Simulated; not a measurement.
# Er2S4Rb2, r2SCAN: a self-consistent calculation at fixed positions

Program: an electronic-structure code (development build), plane waves with its own PAW datasets. The cell is strained, with displaced atoms. It was generated, and needn't be a real material.

## Input

Lengths are in Å, energies in eV and positions fractional. Keys for the starting density, mixing and convergence are left out.

```yaml
crystal:
  lattice:
    - [5.72017, 3.324963, 0.188297]
    - [-2.03178, 3.541567, -0.019783]
    - [0.258945, -2.254665, 7.283507]
  atoms:
    - { symbol: Er, position: [0.265388, 0.759677, 0.505199] }
    - { symbol: Er, position: [0.738236, 0.313667, 0.513728] }
    - { symbol: S, position: [0.107259, 0.341804, 0.697413] }
    - { symbol: S, position: [0.614039, 0.845004, 0.688403] }
    - { symbol: S, position: [0.391987, 0.12768, 0.308584] }
    - { symbol: S, position: [0.88949, 0.663075, 0.304067] }
    - { symbol: Rb, position: [0.010661, 0.018857, 0.002255] }
    - { symbol: Rb, position: [0.498998, 0.505462, 0.014851] }
kpoints:
  mp_grid: { grid: [3, 5, 3], shift: [0.5, 0.0, 0.0] }
magnetization:
  spin_polarized: false
scf:
  occupations: { method: fermi_dirac }
  lower_state_search: standard
hamiltonian:
  pseudopotentials: { kind: paw }
  xc: r2scan
basis:
  ecutwfc: 500
```

## Result

- Free energy: -34387.2185 eV per cell, -4298.4023 eV per atom (its zero depends on the PAW datasets)
- Energy extrapolated to zero smearing: -34386.8576 eV per cell
- Valence electrons: 86
- k-points at the start of the run: 23
- Spin: not polarised

Electrons near each atom are the smooth valence density's integral over a sphere (radii in Å: Er 1.40, S 1.32, Rb 1.40). The spheres may overlap, only waves up to 11 Å⁻¹ are summed, and the values aren't ionic charges.

| Atom | Electrons |
|---|---|
| Er 1 | 20.00 |
| Er 2 | 20.07 |
| S 3 | 5.43 |
| S 4 | 5.56 |
| S 5 | 5.48 |
| S 6 | 5.38 |
| Rb 7 | 7.52 |
| Rb 8 | 7.52 |

Long-wave Fourier components of the smooth valence density, as its integral over the cell times exp(-iG·r), in electrons:

| h k l | d, Å | Re | Im |
|---|---|---|---|
| 0 0 1 | 7.296 | -32.3 | 1.51 |
| 1 0 0 | 6.590 | -3.23 | -0.27 |
| 1 0 -1 | 5.137 | 4.39 | -1.17 |
| 1 0 1 | 4.676 | 2.40 | -0.07 |
| 0 1 -1 | 3.942 | 3.63 | -1.34 |
| 0 1 0 | 3.921 | -4.81 | 1.30 |
| 0 0 2 | 3.648 | 31.4 | -4.98 |
| 1 1 -1 | 3.428 | -19.7 | 5.25 |
| 1 -1 0 | 3.401 | -18.8 | -6.10 |
| 1 -1 1 | 3.339 | 26.9 | 5.18 |
| 1 1 0 | 3.339 | 26.9 | -8.80 |
| 1 0 -2 | 3.327 | -4.83 | -1.60 |
| 2 0 0 | 3.295 | -18.4 | 0.09 |
| 0 1 -2 | 3.143 | -3.72 | -1.11 |

This state isn't known to be the ground state.
